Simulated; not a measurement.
# F6CoNb, LDA with spin-orbit coupling: a self-consistent calculation at fixed positions

Program: an electronic-structure code (development build), plane waves with its own PAW datasets. The cell is a known structure type with other elements put in, at an estimated volume. It was generated, and needn't be a real material.

## Input

Lengths are in Å, energies in eV and positions fractional. Keys for the starting density, mixing and convergence are left out.

```yaml
crystal:
  lattice:
    - [5.45189756, 0.0, 0.0]
    - [-2.72594929, 4.72148781, 0.0]
    - [-2.72594929, 1.57382927, 4.7181884]
  atoms:
    - { symbol: F, position: [0.3454, 0.2543, 0.2598] }
    - { symbol: F, position: [0.7457, 0.8313, 0.2598] }
    - { symbol: F, position: [0.1687, 0.6546, 0.2598] }
    - { symbol: F, position: [0.6546, 0.7457, 0.7402] }
    - { symbol: F, position: [0.2543, 0.1687, 0.7402] }
    - { symbol: F, position: [0.8313, 0.3454, 0.7402] }
    - { symbol: Co, position: [0.0, 0.0, 0.0], spin: 3, spin_axis: [-0.48062, 0.27748, 0.83187] }
    - { symbol: Nb, position: [0.5, 0.5, 0.5], spin: 1, spin_axis: [-0.48062, 0.27748, 0.83187] }
kpoints:
  mp_grid: { grid: [4, 4, 4], shift: [0.0, 0.0, 0.0] }
magnetization:
  noncollinear: true
  spin_orbit: true
scf:
  occupations: { method: cold, width: 0.0728 }
hamiltonian:
  pseudopotentials: { kind: paw_fr }
  xc: lda
basis:
  ecutwfc: 420
```

## Result

- Free energy: -14271.9376 eV per cell, -1783.9922 eV per atom (its zero depends on the PAW datasets)
- Energy extrapolated to zero smearing: -14271.9376 eV per cell
- Valence electrons: 72
- k-points at the start of the run: 36
- Spin: spinor wavefunctions
- Total spin moment of the cell: about (0.0, 0.0, 2.0) μB

Electrons near each atom are the smooth valence density's integral over a sphere (radii in Å: F 0.96, Co 1.39, Nb 1.40). The spheres may overlap, only waves up to 11 Å⁻¹ are summed, and the values aren't ionic charges. The spin moments are the program's own, under a smooth weight round each atom that overlaps its neighbours', so an atom can show some of a neighbour's spin and they needn't add up to the total.

| Atom | Electrons | Spin moment (x, y, z), μB |
|---|---|---|
| F 1 | 6.70 | 0.00, 0.00, 0.05 |
| F 2 | 6.70 | 0.00, 0.00, 0.05 |
| F 3 | 6.70 | 0.00, 0.00, 0.05 |
| F 4 | 6.70 | 0.00, 0.00, 0.05 |
| F 5 | 6.70 | 0.00, 0.00, 0.05 |
| F 6 | 6.70 | 0.00, 0.00, 0.05 |
| Co 7 | 16.35 | 0.00, 0.00, 2.21 |
| Nb 8 | 11.84 | 0.00, 0.00, -0.31 |

Long-wave Fourier components of the smooth valence density, as the integral over the cell of the density times exp(-iG·r), in electrons:

| h k l | d, Å | Re | Im |
|---|---|---|---|
| 0 0 1 | 4.718 | 2.98 | 0.00 |
| 0 1 0 | 4.479 | 4.12 | 0.00 |
| 1 -1 -1 | 4.479 | 4.12 | 0.00 |
| 1 0 0 | 4.479 | 4.12 | 0.00 |
| 0 1 1 | 3.928 | 30.6 | 0.00 |
| 1 -1 0 | 3.928 | 30.6 | 0.00 |
| 1 0 -1 | 3.928 | 30.6 | 0.00 |
| 0 1 -1 | 2.832 | 11.0 | 0.00 |
| 1 -1 -2 | 2.832 | 11.0 | 0.00 |
| 1 0 1 | 2.832 | 11.0 | 0.00 |
| 1 -2 -1 | 2.726 | 4.98 | 0.00 |
| 1 1 0 | 2.726 | 4.98 | 0.00 |
| 2 -1 -1 | 2.726 | 4.98 | 0.00 |
| 0 1 2 | 2.428 | 6.15 | 0.00 |

This state isn't known to be the ground state.
